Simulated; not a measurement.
# Te4Mo2, PBE: a self-consistent calculation at fixed positions

Program: an electronic-structure code (development build), plane waves with its own PAW datasets. The cell is a crystal's, with a point defect. It was generated, and needn't be a real material.

## Input

Lengths are in Å, energies in eV and positions fractional. Keys for the starting density, mixing and convergence are left out.

```yaml
crystal:
  lattice:
    - [1.755754, 2.947557, -0.012015]
    - [-1.778031, 2.960419, -0.040757]
    - [0.114052, -0.120902, 13.718833]
  atoms:
    - { symbol: Te, position: [0.288606, 0.386294, 0.255148] }
    - { symbol: Mo, position: [0.701075, 0.665269, 0.749772] }
    - { symbol: Te, position: [0.301565, 0.34489, 0.608697] }
    - { symbol: Mo, position: [0.684498, 0.667072, 0.12502] }
    - { symbol: Te, position: [0.365174, 0.269418, 0.880107] }
    - { symbol: Te, position: [0.735401, 0.584884, 0.3666] }
kpoints:
  mp_grid: { grid: [6, 6, 2], shift: [0.5, 0.0, 0.0] }
magnetization:
  spin_polarized: false
scf:
  occupations: { method: fermi_dirac }
  lower_state_search: "off"
hamiltonian:
  pseudopotentials: { kind: paw }
  xc: pbe
basis:
  ecutwfc: 420
```

## Result

- Free energy: -37823.7953 eV per cell, -6303.9659 eV per atom (its zero depends on the PAW datasets)
- Energy extrapolated to zero smearing: -37823.7054 eV per cell
- Valence electrons: 92
- k-points at the start of the run: 36
- Spin: not polarised

Electrons near each atom are the smooth valence density's integral over a sphere (radii in Å: Te 1.40, Mo 1.40). The spheres may overlap, only waves up to 11 Å⁻¹ are summed, and the values aren't ionic charges.

| Atom | Electrons |
|---|---|
| Te 1 | 14.87 |
| Mo 2 | 12.70 |
| Te 3 | 14.17 |
| Mo 4 | 12.51 |
| Te 5 | 14.25 |
| Te 6 | 14.68 |

Long-wave Fourier components of the smooth valence density, as its integral over the cell times exp(-iG·r), in electrons:

| h k l | d, Å | Re | Im |
|---|---|---|---|
| 0 0 1 | 13.716 | -2.02 | -2.64 |
| 0 0 2 | 6.858 | -24.1 | 2.85 |
| 0 0 3 | 4.572 | 1.43 | 7.39 |
| 0 0 4 | 3.429 | -19.8 | -6.13 |
| 0 1 0 | 3.042 | -29.6 | -5.18 |
| 1 0 0 | 3.023 | -17.8 | -1.20 |
| 0 1 -1 | 2.984 | -0.57 | -6.79 |
| 0 1 1 | 2.955 | 12.8 | 8.60 |
| 1 0 1 | 2.955 | 2.24 | -2.66 |
| 1 1 0 | 2.954 | -29.5 | 2.41 |
| 1 0 -1 | 2.949 | -9.59 | 4.07 |
| 1 1 -1 | 2.898 | 5.51 | 2.84 |
| 1 1 1 | 2.877 | -6.45 | -1.91 |
| 0 1 -2 | 2.805 | 6.33 | -2.42 |

This state isn't known to be the ground state.
